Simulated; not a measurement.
# Cr2FeMnS4, r2SCAN: a self-consistent calculation at fixed positions

Program: an electronic-structure code (development build), plane waves with its own PAW datasets. The cell is a known structure type with other elements put in, at an estimated volume. It was generated, and needn't be a real material.

## Input

Lengths are in Å, energies in eV and positions fractional. Keys for the starting density, mixing and convergence are left out.

```yaml
crystal:
  lattice:
    - [0.0, 5.33388076, 0.0]
    - [5.33388076, 0.0, 0.0]
    - [2.66694038, 2.66694038, -5.24921687]
  atoms:
    - { symbol: Cr, position: [0.75, 0.25, 0.5] }
    - { symbol: Cr, position: [0.25, 0.75, 0.5] }
    - { symbol: Fe, position: [0.0, 0.0, 0.0] }
    - { symbol: Mn, position: [0.5, 0.5, 0.0] }
    - { symbol: S, position: [0.62593, 0.62593, 0.25976] }
    - { symbol: S, position: [0.37407, 0.88569, 0.74024] }
    - { symbol: S, position: [0.11431, 0.11431, 0.25976] }
    - { symbol: S, position: [0.88569, 0.37407, 0.74024] }
kpoints:
  mp_grid: { grid: [4, 4, 4], shift: [0.0, 0.0, 0.5] }
magnetization:
  spin_polarized: true
scf:
  occupations: { method: cold, width: 0.0531 }
hamiltonian:
  pseudopotentials: { kind: paw }
  xc: r2scan
basis:
  ecutwfc: 500
```

## Result

- Free energy: -18784.6049 eV per cell, -2348.0756 eV per atom (its zero depends on the PAW datasets)
- Energy extrapolated to zero smearing: -18784.6048 eV per cell
- Valence electrons: 83
- k-points at the start of the run: 11
- Spin: collinear
- Total spin moment of the cell: about -1.0 μB

Electrons near each atom are the smooth valence density's integral over a sphere (radii in Å: Cr 1.40, Fe 1.40, Mn 1.40, S 1.32). The spheres may overlap, only waves up to 11 Å⁻¹ are summed, and the values aren't ionic charges. The spin moments are the program's own, from other spheres that don't overlap.

| Atom | Electrons | Spin moment, μB |
|---|---|---|
| Cr 1 | 13.55 | 2.99 |
| Cr 2 | 13.55 | 2.99 |
| Fe 3 | 15.58 | -3.22 |
| Mn 4 | 14.27 | -3.98 |
| S 5 | 5.66 | -0.09 |
| S 6 | 5.66 | -0.09 |
| S 7 | 5.66 | -0.09 |
| S 8 | 5.66 | -0.09 |

Long-wave Fourier components of the smooth valence density, as its integral over the cell times exp(-iG·r), in electrons:

| h k l | d, Å | Re | Im |
|---|---|---|---|
| 0 0 1 | 5.249 | 1.87 | 0.00 |
| 0 1 0 | 4.755 | 1.50 | 0.00 |
| 0 1 1 | 4.755 | 1.50 | 0.00 |
| 1 0 0 | 4.755 | 1.50 | 0.00 |
| 1 0 1 | 4.755 | 1.50 | 0.00 |
| 1 1 1 | 3.772 | 3.01 | 0.00 |
| 1 -1 0 | 3.772 | 3.01 | 0.00 |
| 1 1 0 | 3.063 | 40.9 | -11.0 |
| 1 1 2 | 3.063 | 40.9 | 11.0 |
| 1 -1 1 | 3.063 | 40.9 | -11.0 |
| 1 -1 -1 | 3.063 | 40.9 | 11.0 |
| 0 1 2 | 2.926 | 0.71 | 0.00 |
| 0 1 -1 | 2.926 | 0.71 | 0.00 |
| 1 0 2 | 2.926 | 0.71 | 0.00 |

This state isn't known to be the ground state.
